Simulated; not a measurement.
# NGdCa3, PBE: a self-consistent calculation at fixed positions

Program: an electronic-structure code (development build), plane waves with its own PAW datasets. The cell is a known structure type with other elements put in, then strained and with its atoms displaced. It was generated, and needn't be a real material.

## Input

Lengths are in Å, energies in eV and positions fractional. Keys for the starting density, mixing and convergence are left out.

```yaml
crystal:
  lattice:
    - [5.043033, -0.082091, 0.090771]
    - [-0.082091, 5.006327, -0.011709]
    - [0.090771, -0.011709, 4.897775]
  atoms:
    - { symbol: "N", position: [0.487549, 0.491404, 0.482582] }
    - { symbol: Gd, position: [0.009706, 0.040915, 0.052496] }
    - { symbol: Ca, position: [0.958679, 0.548112, 0.491239] }
    - { symbol: Ca, position: [0.518582, 0.004846, 0.457725] }
    - { symbol: Ca, position: [0.488797, 0.477263, 0.979597] }
kpoints:
  mp_grid: { grid: [4, 4, 4], shift: [0.5, 0.0, 0.0] }
magnetization:
  spin_polarized: false
scf:
  occupations: { method: fermi_dirac }
  lower_state_search: "off"
hamiltonian:
  pseudopotentials: { kind: paw }
  xc: pbe
basis:
  ecutwfc: 420
```

## Result

- Free energy: -15159.9548 eV per cell, -3031.9910 eV per atom (its zero depends on the PAW datasets)
- Energy extrapolated to zero smearing: -15159.4583 eV per cell
- Valence electrons: 53
- k-points at the start of the run: 32
- Spin: not polarised

Electrons near each atom are the smooth valence density's integral over a sphere (radii in Å: N 1.02, Gd 1.40, Ca 1.40). The spheres may overlap, only waves up to 11 Å⁻¹ are summed, and the values aren't ionic charges.

| Atom | Electrons |
|---|---|
| N 1 | 4.66 |
| Gd 2 | 15.92 |
| Ca 3 | 8.58 |
| Ca 4 | 8.59 |
| Ca 5 | 8.59 |

Long-wave Fourier components of the smooth valence density, as its integral over the cell times exp(-iG·r), in electrons:

| h k l | d, Å | Re | Im |
|---|---|---|---|
| 1 0 0 | 5.038 | 1.85 | 1.16 |
| 0 1 0 | 5.004 | 2.02 | -2.92 |
| 0 0 1 | 4.895 | 1.51 | -6.54 |
| 1 -1 0 | 3.610 | 10.4 | -0.90 |
| 1 0 1 | 3.577 | 8.93 | -6.12 |
| 0 1 -1 | 3.506 | 9.24 | 0.21 |
| 1 1 0 | 3.494 | 8.73 | -0.63 |
| 0 1 1 | 3.493 | 7.58 | -10.5 |
| 1 0 -1 | 3.449 | 8.58 | -0.24 |
| 1 -1 1 | 2.946 | 22.1 | 2.61 |
| 1 1 1 | 2.875 | 20.6 | -4.43 |
| 1 -1 -1 | 2.866 | 20.4 | 5.06 |
| 1 1 -1 | 2.814 | 22.0 | -2.14 |
| 2 0 0 | 2.519 | 25.6 | 1.29 |

This state isn't known to be the ground state.
